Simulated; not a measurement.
# Li8Se16Ga8, PBE: a self-consistent calculation at fixed positions

Program: an electronic-structure code (development build), plane waves with its own PAW datasets. The cell is a slab in vacuum. It was generated, and needn't be a real material.

## Input

Lengths are in Å, energies in eV and positions fractional. Keys for the starting density, mixing and convergence are left out.

```yaml
crystal:
  lattice:
    - [8.375206, 0.0, 0.0]
    - [-0.026287, -9.615238, 0.0]
    - [0.0, 0.0, 20.556238]
  atoms:
    - { symbol: Li, position: [0.870102, 0.598113, 0.092825] }
    - { symbol: Li, position: [0.875576, 0.078385, 0.329885] }
    - { symbol: Li, position: [0.123673, 0.92983, 0.171595] }
    - { symbol: Li, position: [0.123281, 0.400756, 0.404477] }
    - { symbol: Li, position: [0.375952, 0.193258, 0.050994] }
    - { symbol: Li, position: [0.382247, 0.664963, 0.285432] }
    - { symbol: Li, position: [0.628002, 0.340569, 0.211888] }
    - { symbol: Li, position: [0.625732, 0.810851, 0.445734] }
    - { symbol: Se, position: [0.633395, 0.047399, 0.0673] }
    - { symbol: Se, position: [0.636126, 0.518463, 0.302425] }
    - { symbol: Se, position: [0.3668, 0.377106, 0.143523] }
    - { symbol: Se, position: [0.363291, 0.853018, 0.375246] }
    - { symbol: Se, position: [0.141375, 0.645619, 0.026212] }
    - { symbol: Se, position: [0.13175, 0.110197, 0.256319] }
    - { symbol: Se, position: [0.86324, 0.772148, 0.187948] }
    - { symbol: Se, position: [0.868312, 0.248947, 0.421048] }
    - { symbol: Se, position: [0.878803, 0.355259, 0.14953] }
    - { symbol: Se, position: [0.887224, 0.836088, 0.382856] }
    - { symbol: Se, position: [0.121244, 0.062256, 0.057868] }
    - { symbol: Se, position: [0.106271, 0.521123, 0.294512] }
    - { symbol: Se, position: [0.379507, 0.788404, 0.175674] }
    - { symbol: Se, position: [0.380565, 0.262954, 0.414267] }
    - { symbol: Se, position: [0.623863, 0.622498, 0.028855] }
    - { symbol: Se, position: [0.620862, 0.100441, 0.262824] }
    - { symbol: Ga, position: [0.869278, 0.188019, 0.060156] }
    - { symbol: Ga, position: [0.872831, 0.66149, 0.289982] }
    - { symbol: Ga, position: [0.123061, 0.347344, 0.205191] }
    - { symbol: Ga, position: [0.119532, 0.818164, 0.440033] }
    - { symbol: Ga, position: [0.371218, 0.614452, 0.090781] }
    - { symbol: Ga, position: [0.382105, 0.088768, 0.329427] }
    - { symbol: Ga, position: [0.624913, 0.918489, 0.174646] }
    - { symbol: Ga, position: [0.623989, 0.392586, 0.408353] }
kpoints:
  mp_grid: { grid: [2, 2, 1], shift: [0.0, 0.0, 0.0] }
magnetization:
  spin_polarized: false
scf:
  occupations: { method: fermi_dirac }
  lower_state_search: "off"
hamiltonian:
  pseudopotentials: { kind: paw }
  xc: pbe
basis:
  ecutwfc: 420
```

## Result

- Free energy: -119426.8388 eV per cell, -3732.0887 eV per atom (its zero depends on the PAW datasets)
- Energy extrapolated to zero smearing: -119426.6050 eV per cell
- Valence electrons: 384
- k-points at the start of the run: 4
- Spin: not polarised

Electrons near each atom are the smooth valence density's integral over a sphere (radii in Å: Li 1.40, Se 1.40, Ga 1.40). The spheres may overlap, only waves up to 11 Å⁻¹ are summed, and the values aren't ionic charges.

| Atom | Electrons |
|---|---|
| Li 1 | 2.74 |
| Li 2 | 2.77 |
| Li 3 | 2.74 |
| Li 4 | 2.62 |
| Li 5 | 2.63 |
| Li 6 | 2.70 |
| Li 7 | 2.80 |
| Li 8 | 2.40 |
| Se 9 | 14.99 |
| Se 10 | 15.07 |
| Se 11 | 15.06 |
| Se 12 | 15.06 |
| Se 13 | 14.84 |
| Se 14 | 15.03 |
| Se 15 | 15.09 |
| Se 16 | 14.94 |
| Se 17 | 15.11 |
| Se 18 | 15.14 |
| Se 19 | 14.93 |
| Se 20 | 15.10 |
| Se 21 | 15.12 |
| Se 22 | 15.06 |
| Se 23 | 14.85 |
| Se 24 | 15.07 |
| Ga 25 | 11.92 |
| Ga 26 | 12.14 |
| Ga 27 | 12.10 |
| Ga 28 | 11.93 |
| Ga 29 | 12.11 |
| Ga 30 | 12.03 |
| Ga 31 | 11.99 |
| Ga 32 | 11.90 |

Long-wave Fourier components of the smooth valence density, as its integral over the cell times exp(-iG·r), in electrons:

| h k l | d, Å | Re | Im |
|---|---|---|---|
| 0 0 1 | 20.556 | 31.3 | -258 |
| 0 0 2 | 10.278 | -24.9 | -6.72 |
| 0 1 0 | 9.615 | 1.74 | -0.56 |
| 0 1 1 | 8.710 | -11.5 | 9.35 |
| 0 1 -1 | 8.710 | -4.32 | 12.5 |
| 1 0 0 | 8.375 | 1.23 | 1.52 |
| 1 0 1 | 7.756 | 0.62 | 0.53 |
| 1 0 -1 | 7.756 | -4.23 | -0.63 |
| 0 1 2 | 7.022 | 3.75 | 5.35 |
| 0 1 -2 | 7.022 | 2.12 | -2.72 |
| 0 0 3 | 6.852 | 28.4 | -79.9 |
| 1 0 2 | 6.493 | -1.02 | -1.91 |
| 1 0 -2 | 6.493 | 0.02 | -4.06 |
| 1 -1 0 | 6.324 | -7.89 | -1.47 |

This state isn't known to be the ground state.
